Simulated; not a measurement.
# Hf2Cr2Ge6, a composed functional: a self-consistent calculation at fixed positions

Program: an electronic-structure code (development build), plane waves with its own PAW datasets. The cell is a known structure type with other elements put in, then strained and with its atoms displaced. It was generated, and needn't be a real material.

## Input

Lengths are in Å, energies in eV and positions fractional. Keys for the starting density, mixing and convergence are left out.

```yaml
crystal:
  lattice:
    - [2.897338, 5.166182, 0.050094]
    - [-3.03512, 5.24573, 0.126053]
    - [-0.070545, 0.094451, 5.693141]
  atoms:
    - { symbol: Hf, position: [0.309705, 0.342723, 0.746618] }
    - { symbol: Hf, position: [0.690505, 0.657194, 0.223822] }
    - { symbol: Cr, position: [0.996258, 0.983494, 0.985929] }
    - { symbol: Cr, position: [0.946951, 0.016196, 0.478786] }
    - { symbol: Ge, position: [0.217192, 0.150387, 0.241479] }
    - { symbol: Ge, position: [0.818272, 0.340242, 0.721] }
    - { symbol: Ge, position: [0.593458, 0.267478, 0.247939] }
    - { symbol: Ge, position: [0.786662, 0.798283, 0.729799] }
    - { symbol: Ge, position: [0.177656, 0.596145, 0.25765] }
    - { symbol: Ge, position: [0.397405, 0.78877, 0.707959] }
kpoints:
  mp_grid: { grid: [4, 4, 3], shift: [0.0, 0.0, 0.0] }
magnetization:
  spin_polarized: false
scf:
  occupations: { method: fermi_dirac, width: 0.0656 }
  lower_state_search: "off"
hamiltonian:
  pseudopotentials: { kind: paw }
  xc: { exchange: { b88: 0.54, rpbe: 0.46 }, correlation: pbesol }
basis:
  ecutwfc: 420
```

## Result

- Free energy: -64147.0645 eV per cell, -6414.7064 eV per atom (its zero depends on the PAW datasets)
- Energy extrapolated to zero smearing: -64146.9961 eV per cell
- Valence electrons: 164
- k-points at the start of the run: 26
- Spin: not polarised

Electrons near each atom are the smooth valence density's integral over a sphere (radii in Å: Hf 1.40, Cr 1.40, Ge 1.40). The spheres may overlap, only waves up to 11 Å⁻¹ are summed, and the values aren't ionic charges.

| Atom | Electrons |
|---|---|
| Hf 1 | 23.75 |
| Hf 2 | 23.82 |
| Cr 3 | 13.56 |
| Cr 4 | 13.90 |
| Ge 5 | 13.12 |
| Ge 6 | 13.32 |
| Ge 7 | 13.41 |
| Ge 8 | 13.27 |
| Ge 9 | 13.35 |
| Ge 10 | 13.16 |

Long-wave Fourier components of the smooth valence density, as its integral over the cell times exp(-iG·r), in electrons:

| h k l | d, Å | Re | Im |
|---|---|---|---|
| 0 0 1 | 5.689 | -3.53 | -0.99 |
| 0 1 0 | 5.210 | -4.50 | -1.86 |
| 1 1 0 | 5.202 | 0.57 | 1.51 |
| 1 0 0 | 5.095 | 3.16 | 3.80 |
| 0 1 1 | 3.917 | 6.89 | 5.21 |
| 1 1 1 | 3.904 | -10.6 | -2.63 |
| 1 0 -1 | 3.805 | -8.13 | -1.43 |
| 1 0 1 | 3.786 | 9.16 | -1.28 |
| 1 1 -1 | 3.778 | 4.84 | -0.16 |
| 0 1 -1 | 3.772 | -8.32 | -1.19 |
| 1 2 0 | 3.028 | 36.4 | -14.8 |
| 1 -1 0 | 2.965 | 39.8 | 0.96 |
| 2 1 0 | 2.960 | 36.5 | 10.7 |
| 0 0 2 | 2.845 | -68.9 | -12.9 |

This state isn't known to be the ground state.
